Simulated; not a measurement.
# BSi2Ni6, r2SCAN +U: a self-consistent calculation at fixed positions

Program: an electronic-structure code (development build), plane waves with its own PAW datasets. The cell is strained, with displaced atoms. It was generated, and needn't be a real material.

## Input

Lengths are in Å, energies in eV and positions fractional. Keys for the starting density, mixing and convergence are left out.

```yaml
crystal:
  lattice:
    - [6.101695, 0.02265, -0.024414]
    - [-3.031232, 5.208427, -0.007146]
    - [-0.011577, -0.010597, 2.88777]
  atoms:
    - { symbol: B, position: [0.006185, 0.00373, 0.511297] }
    - { symbol: Si, position: [0.350437, 0.669607, 0.050244] }
    - { symbol: Si, position: [0.66252, 0.326715, 0.994852] }
    - { symbol: Ni, position: [0.624383, 0.03303, 0.437119] }
    - { symbol: Ni, position: [0.390957, 0.390556, 0.467431] }
    - { symbol: Ni, position: [0.988946, 0.592719, 0.537517] }
    - { symbol: Ni, position: [0.268083, 0.009554, 0.99922] }
    - { symbol: Ni, position: [0.762526, 0.780157, 0.927114] }
    - { symbol: Ni, position: [0.980378, 0.241731, 0.987596] }
kpoints:
  mp_grid: { grid: [4, 4, 6], shift: [0.0, 0.5, 0.5] }
magnetization:
  spin_polarized: false
scf:
  occupations: { method: fermi_dirac, width: 0.1284 }
  lower_state_search: "off"
hamiltonian:
  pseudopotentials: { kind: paw }
  xc: r2scan
  hubbard:
    projectors: all-electron-ortho-atomic
    sites: [{ species: Ni, l: d, u_eff: 3.26 }]
basis:
  ecutwfc: 500
```

## Result

- Free energy: -36500.3324 eV per cell, -4055.5925 eV per atom (its zero depends on the PAW datasets)
- Energy extrapolated to zero smearing: -36500.2546 eV per cell
- Valence electrons: 119
- k-points at the start of the run: 48
- Spin: not polarised

Electrons near each atom are the smooth valence density's integral over a sphere (radii in Å: B 1.15, Si 1.40, Ni 1.38). The spheres may overlap, only waves up to 11 Å⁻¹ are summed, and the values aren't ionic charges.

| Atom | Electrons |
|---|---|
| B 1 | 3.02 |
| Si 2 | 3.89 |
| Si 3 | 4.31 |
| Ni 4 | 18.44 |
| Ni 5 | 18.19 |
| Ni 6 | 18.07 |
| Ni 7 | 18.28 |
| Ni 8 | 18.33 |
| Ni 9 | 18.40 |

Eigenvalues of the Hubbard occupation matrices (for one spin):

- Ni 4 3d: 0.85 0.88 0.91 0.91 0.95
- Ni 5 3d: 0.84 0.90 0.90 0.92 0.94
- Ni 6 3d: 0.85 0.89 0.91 0.92 0.94
- Ni 7 3d: 0.86 0.88 0.90 0.92 0.93
- Ni 8 3d: 0.85 0.87 0.91 0.91 0.93
- Ni 9 3d: 0.86 0.88 0.90 0.91 0.93

Long-wave Fourier components of the smooth valence density, as its integral over the cell times exp(-iG·r), in electrons:

| h k l | d, Å | Re | Im |
|---|---|---|---|
| 1 0 0 | 5.285 | 7.06 | 4.42 |
| 1 -1 0 | 5.251 | 3.65 | 0.79 |
| 0 1 0 | 5.220 | 9.75 | -6.09 |
| 2 -1 0 | 3.051 | -31.3 | -1.95 |
| 1 1 0 | 3.032 | -26.6 | 8.17 |
| 1 -2 0 | 3.013 | -25.0 | -0.69 |
| 0 0 1 | 2.888 | 0.85 | 2.08 |
| 2 0 0 | 2.642 | 3.22 | 9.56 |
| 2 -2 0 | 2.625 | 8.87 | 3.09 |
| 0 2 0 | 2.610 | 7.64 | -2.55 |
| 1 0 -1 | 2.545 | 20.0 | -10.8 |
| 0 1 -1 | 2.535 | 30.6 | 5.12 |
| 1 -1 -1 | 2.534 | 12.1 | -2.42 |
| 1 -1 1 | 2.527 | 18.2 | 7.10 |

This state isn't known to be the ground state.
